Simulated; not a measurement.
# O12Ba4MoMn2, a composed functional +U: a self-consistent calculation at fixed positions

Program: an electronic-structure code (development build), plane waves with its own PAW datasets. The cell is a crystal's, with a point defect. It was generated, and needn't be a real material.

## Input

Lengths are in Å, energies in eV and positions fractional. Keys for the starting density, mixing and convergence are left out.

```yaml
crystal:
  lattice:
    - [-4.019531, -0.081308, 3.935281]
    - [3.998743, -0.051889, 3.914492]
    - [0.029419, 8.095569, -0.133197]
  atoms:
    - { symbol: O, position: [0.205735, 0.759062, 0.491198] }
    - { symbol: O, position: [0.706909, 0.265597, 0.004337] }
    - { symbol: O, position: [0.006452, 0.030487, 0.242676] }
    - { symbol: O, position: [0.525266, 0.527971, 0.759945] }
    - { symbol: O, position: [0.278657, 0.757527, 0.997808] }
    - { symbol: O, position: [0.771768, 0.213658, 0.489636] }
    - { symbol: O, position: [0.971319, 0.004521, 0.736686] }
    - { symbol: O, position: [0.497187, 0.47124, 0.230459] }
    - { symbol: O, position: [0.257272, 0.255612, 0.005728] }
    - { symbol: O, position: [0.769178, 0.759359, 0.496429] }
    - { symbol: O, position: [0.23267, 0.272886, 0.48481] }
    - { symbol: O, position: [0.744431, 0.733994, 0.986841] }
    - { symbol: Ba, position: [0.009838, 0.467103, 0.236837] }
    - { symbol: Ba, position: [0.519025, 0.998884, 0.756207] }
    - { symbol: Ba, position: [0.011681, 0.504426, 0.758362] }
    - { symbol: Ba, position: [0.518461, 0.998849, 0.265688] }
    - { symbol: Mo, position: [0.474273, 0.51238, 0.001282] }
    - { symbol: Mn, position: [0.001217, 0.988749, 0.014448] }
    - { symbol: Mn, position: [0.508029, 0.502242, 0.50488] }
kpoints:
  mp_grid: { grid: [3, 3, 3], shift: [0.0, 0.0, 0.5] }
magnetization:
  spin_polarized: false
scf:
  occupations: { method: cold, width: 0.1839 }
  lower_state_search: "off"
hamiltonian:
  pseudopotentials: { kind: paw }
  xc:
    exchange: { pbe: { weight: 1.0, kappa: 0.938, mu: 0.1816 } }
    correlation: { pbe: { weight: 1.0, beta: 0.068 } }
  hubbard:
    projectors: all-electron-ortho-atomic
    sites:
      - { species: Mn, l: d, u_eff: 1.87 }
      - { species: O, l: p, u_eff: 1.33 }
total_charge: -2
basis:
  ecutwfc: 420
```

## Result

- Free energy: -43104.0207 eV per cell, -2268.6327 eV per atom (its zero depends on the PAW datasets)
- Energy extrapolated to zero smearing: -43104.0123 eV per cell
- Valence electrons: 158
- k-points at the start of the run: 14
- Spin: not polarised

Electrons near each atom are the smooth valence density's integral over a sphere (radii in Å: O 0.95, Ba 1.40, Mo 1.40, Mn 1.40). The spheres may overlap, only waves up to 11 Å⁻¹ are summed, and the values aren't ionic charges.

| Atom | Electrons |
|---|---|
| O 1 | 5.46 |
| O 2 | 5.76 |
| O 3 | 5.61 |
| O 4 | 5.73 |
| O 5 | 5.85 |
| O 6 | 5.49 |
| O 7 | 5.50 |
| O 8 | 5.76 |
| O 9 | 5.80 |
| O 10 | 5.48 |
| O 11 | 5.52 |
| O 12 | 5.77 |
| Ba 13 | 7.54 |
| Ba 14 | 7.50 |
| Ba 15 | 7.47 |
| Ba 16 | 7.49 |
| Mo 17 | 14.27 |
| Mn 18 | 14.96 |
| Mn 19 | 14.59 |

Eigenvalues of the Hubbard occupation matrices (for one spin):

- O 1 2p: 0.73 0.88 0.88
- O 2 2p: 0.81 0.88 0.89
- O 3 2p: 0.78 0.84 0.87
- O 4 2p: 0.80 0.88 0.89
- O 5 2p: 0.81 0.84 0.85
- O 6 2p: 0.74 0.87 0.89
- O 7 2p: 0.78 0.86 0.88
- O 8 2p: 0.80 0.86 0.88
- O 9 2p: 0.80 0.86 0.88
- O 10 2p: 0.77 0.81 0.87
- O 11 2p: 0.77 0.85 0.86
- O 12 2p: 0.80 0.87 0.90
- Mn 18 3d: 0.20 0.38 0.52 0.72 0.95
- Mn 19 3d: 0.28 0.41 0.50 0.63 0.91

Long-wave Fourier components of the smooth valence density, as its integral over the cell times exp(-iG·r), in electrons:

| h k l | d, Å | Re | Im |
|---|---|---|---|
| 0 0 1 | 8.092 | 13.7 | -2.05 |
| 1 0 0 | 5.622 | -10.3 | 1.15 |
| 0 1 0 | 5.594 | -10.8 | -0.32 |
| 1 0 -1 | 4.681 | 11.2 | -1.02 |
| 0 1 -1 | 4.642 | 15.4 | 2.52 |
| 0 1 1 | 4.561 | 4.66 | -0.44 |
| 1 0 1 | 4.556 | 5.40 | -4.31 |
| 0 0 2 | 4.046 | 32.8 | -1.02 |
| 1 -1 0 | 4.009 | 33.3 | 4.50 |
| 1 1 0 | 3.923 | 32.2 | 2.74 |
| 1 -1 -1 | 3.603 | 9.01 | -0.48 |
| 1 -1 1 | 3.582 | 8.72 | -1.57 |
| 1 1 -1 | 3.577 | 8.99 | 0.06 |
| 1 1 1 | 3.485 | 8.65 | -2.17 |

This state isn't known to be the ground state.
